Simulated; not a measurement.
# Nd4Cd4Au4, r2SCAN: a self-consistent calculation at fixed positions

Program: an electronic-structure code (development build), plane waves with its own PAW datasets. The cell is a known structure type with other elements put in, then strained and with its atoms displaced. It was generated, and needn't be a real material.

## Input

Lengths are in Å, energies in eV and positions fractional. Keys for the starting density, mixing and convergence are left out.

```yaml
crystal:
  lattice:
    - [7.611325, -0.245973, 0.061396]
    - [-0.145552, 4.565072, -0.200715]
    - [0.073493, -0.40603, 9.343484]
  atoms:
    - { symbol: Nd, position: [0.046225, 0.262656, 0.658857] }
    - { symbol: Nd, position: [0.46669, 0.72799, 0.175102] }
    - { symbol: Nd, position: [0.559369, 0.243347, 0.8188] }
    - { symbol: Nd, position: [0.941459, 0.754356, 0.323322] }
    - { symbol: Cd, position: [0.128796, 0.227383, 0.061431] }
    - { symbol: Cd, position: [0.386884, 0.775931, 0.583045] }
    - { symbol: Cd, position: [0.649909, 0.241033, 0.455952] }
    - { symbol: Cd, position: [0.879532, 0.782818, 0.928209] }
    - { symbol: Au, position: [0.265618, 0.220883, 0.352795] }
    - { symbol: Au, position: [0.215744, 0.752011, 0.875228] }
    - { symbol: Au, position: [0.744331, 0.252011, 0.129753] }
    - { symbol: Au, position: [0.721802, 0.718592, 0.63632] }
kpoints:
  mp_grid: { grid: [3, 4, 2], shift: [0.0, 0.5, 0.5] }
magnetization:
  spin_polarized: false
scf:
  occupations: { method: fermi_dirac }
  lower_state_search: standard
hamiltonian:
  pseudopotentials: { kind: paw }
  xc: r2scan
basis:
  ecutwfc: 500
```

## Result

- Free energy: -115102.4475 eV per cell, -9591.8706 eV per atom (its zero depends on the PAW datasets)
- Energy extrapolated to zero smearing: -115101.6503 eV per cell
- Valence electrons: 212
- k-points at the start of the run: 12
- Spin: not polarised

Electrons near each atom are the smooth valence density's integral over a sphere (radii in Å: Nd 1.40, Cd 1.40, Au 1.40). The spheres may overlap, only waves up to 11 Å⁻¹ are summed, and the values aren't ionic charges.

| Atom | Electrons |
|---|---|
| Nd 1 | 11.42 |
| Nd 2 | 11.43 |
| Nd 3 | 11.45 |
| Nd 4 | 11.43 |
| Cd 5 | 18.74 |
| Cd 6 | 18.77 |
| Cd 7 | 18.78 |
| Cd 8 | 18.80 |
| Au 9 | 17.82 |
| Au 10 | 17.89 |
| Au 11 | 17.86 |
| Au 12 | 17.96 |

Long-wave Fourier components of the smooth valence density, as its integral over the cell times exp(-iG·r), in electrons:

| h k l | d, Å | Re | Im |
|---|---|---|---|
| 0 0 1 | 9.316 | 0.97 | 3.77 |
| 1 0 0 | 7.599 | -0.61 | 5.22 |
| 1 0 1 | 5.923 | 28.3 | -5.86 |
| 1 0 -1 | 5.855 | 32.2 | -4.11 |
| 0 0 2 | 4.658 | 15.7 | -6.20 |
| 0 1 0 | 4.545 | 7.73 | -0.50 |
| 0 1 -1 | 4.232 | 39.2 | 3.68 |
| 1 -1 0 | 4.014 | 1.24 | -5.35 |
| 1 0 2 | 3.992 | 19.2 | 14.6 |
| 0 1 1 | 3.952 | -34.6 | 0.03 |
| 1 0 -2 | 3.951 | -11.7 | -7.79 |
| 1 -1 1 | 3.802 | 4.75 | -5.91 |
| 2 0 0 | 3.800 | -29.0 | -9.69 |
| 1 1 0 | 3.796 | 2.84 | -5.42 |

This state isn't known to be the ground state.
